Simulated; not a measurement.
# W2Al2B2, PBE +U: a self-consistent calculation at fixed positions

Program: an electronic-structure code (development build), plane waves with its own PAW datasets. The cell is strained, with displaced atoms. It was generated, and needn't be a real material.

## Input

Lengths are in Å, energies in eV and positions fractional. Keys for the starting density, mixing and convergence are left out.

```yaml
crystal:
  lattice:
    - [3.124885, 0.070224, -0.0285]
    - [1.409936, -6.87857, -0.12953]
    - [0.027613, -0.051432, -3.016568]
  atoms:
    - { symbol: W, position: [0.905017, 0.181175, 0.725252], spin: 1.0 }
    - { symbol: W, position: [0.105696, 0.828589, 0.226522], spin: 1.0 }
    - { symbol: Al, position: [0.301668, 0.391153, 0.233508] }
    - { symbol: Al, position: [0.719458, 0.608598, 0.803062] }
    - { symbol: B, position: [0.464595, 0.049578, 0.214215] }
    - { symbol: B, position: [0.554683, 0.923975, 0.739322] }
kpoints:
  mp_grid: { grid: [6, 3, 6], shift: [0.0, 0.0, 0.5] }
magnetization:
  spin_polarized: true
scf:
  occupations: { method: fermi_dirac }
hamiltonian:
  pseudopotentials: { kind: paw }
  xc: pbe
  hubbard:
    sites: [{ species: W, l: d, u_eff: 3.23 }]
    projectors: all-electron-ortho-atomic
basis:
  ecutwfc: 420
```

## Result

- Free energy: -22149.1340 eV per cell, -3691.5223 eV per atom (its zero depends on the PAW datasets)
- Energy extrapolated to zero smearing: -22149.1162 eV per cell
- Valence electrons: 40
- k-points at the start of the run: 54
- Spin: collinear, with every site's spin moment under 0.01 μB

Electrons near each atom are the smooth valence density's integral over a sphere (radii in Å: W 1.40, Al 1.40, B 1.15). The spheres may overlap, only waves up to 11 Å⁻¹ are summed, and the values aren't ionic charges.

| Atom | Electrons |
|---|---|
| W 1 | 12.97 |
| W 2 | 13.20 |
| Al 3 | 2.78 |
| Al 4 | 2.79 |
| B 5 | 3.68 |
| B 6 | 3.68 |

Long-wave Fourier components of the smooth valence density, as its integral over the cell times exp(-iG·r), in electrons:

| h k l | d, Å | Re | Im |
|---|---|---|---|
| 0 1 0 | 6.905 | 12.2 | 0.05 |
| 0 2 0 | 3.453 | -7.59 | 1.05 |
| 1 0 0 | 3.075 | 9.19 | -0.25 |
| 1 1 0 | 3.016 | 9.92 | -0.89 |
| 0 0 1 | 3.015 | 0.47 | -0.01 |
| 0 1 1 | 2.799 | 10.7 | 1.38 |
| 0 1 -1 | 2.729 | -10.2 | 2.15 |
| 1 -1 0 | 2.640 | -3.49 | 0.22 |
| 1 2 0 | 2.532 | -1.65 | -0.20 |
| 0 2 1 | 2.311 | 7.14 | 0.34 |
| 0 3 0 | 2.302 | -9.13 | 1.08 |
| 0 2 -1 | 2.233 | -6.22 | 1.63 |
| 1 0 1 | 2.165 | -5.85 | -0.73 |
| 1 1 1 | 2.161 | 4.04 | 0.35 |

This state isn't known to be the ground state.
